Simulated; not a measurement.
# ZrBr2, revPBE0: a self-consistent calculation at fixed positions

Program: an electronic-structure code (development build), plane waves with its own PAW datasets. The cell is a crystal's, with a point defect. It was generated, and needn't be a real material.

## Input

Lengths are in Å, energies in eV and positions fractional. Keys for the starting density, mixing and convergence are left out.

```yaml
crystal:
  lattice:
    - [3.573169, -0.030618, -0.009962]
    - [-1.813101, 2.963018, 0.011853]
    - [-1.822033, 1.019075, 9.554133]
  atoms:
    - { symbol: Zr, position: [0.936206, 0.297999, 0.385973] }
    - { symbol: Br, position: [0.412718, 0.697344, 0.152585] }
    - { symbol: Br, position: [0.58422, 0.424369, 0.821538] }
kpoints:
  mp_grid: { grid: [4, 4, 1], shift: [0, 0, 0] }
magnetization:
  spin_polarized: false
scf:
  occupations: { method: fermi_dirac, width: 0.0137 }
hamiltonian:
  pseudopotentials: { kind: paw }
  xc: revpbe0
basis:
  ecutwfc: 420
```

## Result

The hybrid ran on the mesh above. Its free energy and density were then corrected to a 6×6×2 mesh, by adding the change that a revPBE run showed between the two meshes.

- Free energy: -9765.5648 eV per cell, -3255.1883 eV per atom (its zero depends on the PAW datasets)
- Valence electrons: 26
- k-points at the start of the run: 10
- Spin: not polarised

Electrons near each atom are the smooth valence density's integral over a sphere (radii in Å: Zr 1.40, Br 1.40). The spheres may overlap, only waves up to 11 Å⁻¹ are summed, and the values aren't ionic charges.

| Atom | Electrons |
|---|---|
| Zr 1 | 9.65 |
| Br 2 | 6.05 |
| Br 3 | 5.80 |

Long-wave Fourier components of the smooth valence density, as its integral over the cell times exp(-iG·r), in electrons:

| h k l | d, Å | Re | Im |
|---|---|---|---|
| 0 0 1 | 9.547 | -1.71 | -6.61 |
| 0 0 2 | 4.773 | -3.71 | 7.87 |
| 0 0 3 | 3.182 | -2.45 | -6.92 |
| 1 -1 -1 | 3.064 | -4.38 | -7.08 |
| 1 0 0 | 3.014 | 0.30 | 2.13 |
| 1 -1 0 | 3.006 | -2.76 | 4.64 |
| 1 0 -1 | 2.967 | -5.14 | 1.75 |
| 0 1 0 | 2.930 | -4.94 | -3.90 |
| 0 1 1 | 2.889 | -0.59 | 4.37 |
| 1 -1 -2 | 2.836 | -0.94 | 2.74 |
| 1 0 1 | 2.789 | -6.45 | -5.07 |
| 0 1 -1 | 2.721 | 0.29 | 4.60 |
| 1 -1 1 | 2.704 | 8.78 | 1.28 |
| 1 0 -2 | 2.682 | 6.24 | -4.88 |

This state isn't known to be the ground state.
